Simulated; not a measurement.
# Fe2K2S4, RPBE: a self-consistent calculation at fixed positions

Program: an electronic-structure code (development build), plane waves with its own PAW datasets. The cell matches entry 1008338 of the Crystallography Open Database, at 0.969 times its volume per atom.

## Input

Lengths are in Å, energies in eV and positions fractional. Keys for the starting density, mixing and convergence are left out.

```yaml
crystal:
  lattice:
    - [3.50481013, 5.59216105, 0.0]
    - [3.50481013, -5.59216105, 0.0]
    - [2.10260902, 0.0, -4.90576447]
  atoms:
    - { symbol: Fe, position: [0.99668, 0.00332, 0.75] }
    - { symbol: Fe, position: [0.00332, 0.99668, 0.25] }
    - { symbol: K, position: [0.3572, 0.6428, 0.75] }
    - { symbol: K, position: [0.6428, 0.3572, 0.25] }
    - { symbol: S, position: [0.3058, 0.0862, 0.8932] }
    - { symbol: S, position: [0.9138, 0.6942, 0.6068] }
    - { symbol: S, position: [0.6942, 0.9138, 0.1068] }
    - { symbol: S, position: [0.0862, 0.3058, 0.3932] }
kpoints:
  mp_grid: { grid: [3, 3, 4], shift: [0.0, 0.0, 0.5] }
magnetization:
  spin_polarized: false
scf:
  occupations: { method: fermi_dirac, width: 0.0162 }
  lower_state_search: "off"
hamiltonian:
  pseudopotentials: { kind: paw }
  xc: rpbe
basis:
  ecutwfc: 420
```

## Result

- Free energy: -15682.4465 eV per cell, -1960.3058 eV per atom (its zero depends on the PAW datasets)
- Energy extrapolated to zero smearing: -15682.4428 eV per cell
- Valence electrons: 74
- k-points at the start of the run: 12
- Spin: not polarised

Electrons near each atom are the smooth valence density's integral over a sphere (radii in Å: Fe 1.40, K 1.40, S 1.32). The spheres may overlap, only waves up to 11 Å⁻¹ are summed, and the values aren't ionic charges.

| Atom | Electrons |
|---|---|
| Fe 1 | 16.12 |
| Fe 2 | 16.12 |
| K 3 | 7.83 |
| K 4 | 7.83 |
| S 5 | 5.39 |
| S 6 | 5.39 |
| S 7 | 5.39 |
| S 8 | 5.39 |

Long-wave Fourier components of the smooth valence density, as its integral over the cell times exp(-iG·r), in electrons:

| h k l | d, Å | Re | Im |
|---|---|---|---|
| 1 -1 0 | 5.592 | 29.0 | 0.00 |
| 0 1 0 | 5.583 | 24.4 | 0.00 |
| 1 0 0 | 5.583 | 24.4 | 0.00 |
| 0 1 1 | 4.531 | -4.04 | 0.00 |
| 1 0 1 | 4.531 | 4.04 | 0.00 |
| 1 -1 1 | 3.688 | -3.98 | 0.00 |
| 1 -1 -1 | 3.688 | 3.98 | 0.00 |
| 1 -2 0 | 3.227 | 31.3 | 0.00 |
| 2 -1 0 | 3.227 | 31.3 | 0.00 |
| 1 1 0 | 3.221 | 25.3 | 0.00 |
| 0 1 -1 | 3.185 | 14.8 | 0.00 |
| 1 0 -1 | 3.185 | -14.8 | 0.00 |
| 2 -1 1 | 2.979 | -1.86 | 0.00 |
| 1 -2 -1 | 2.979 | 1.86 | 0.00 |

This state isn't known to be the ground state.
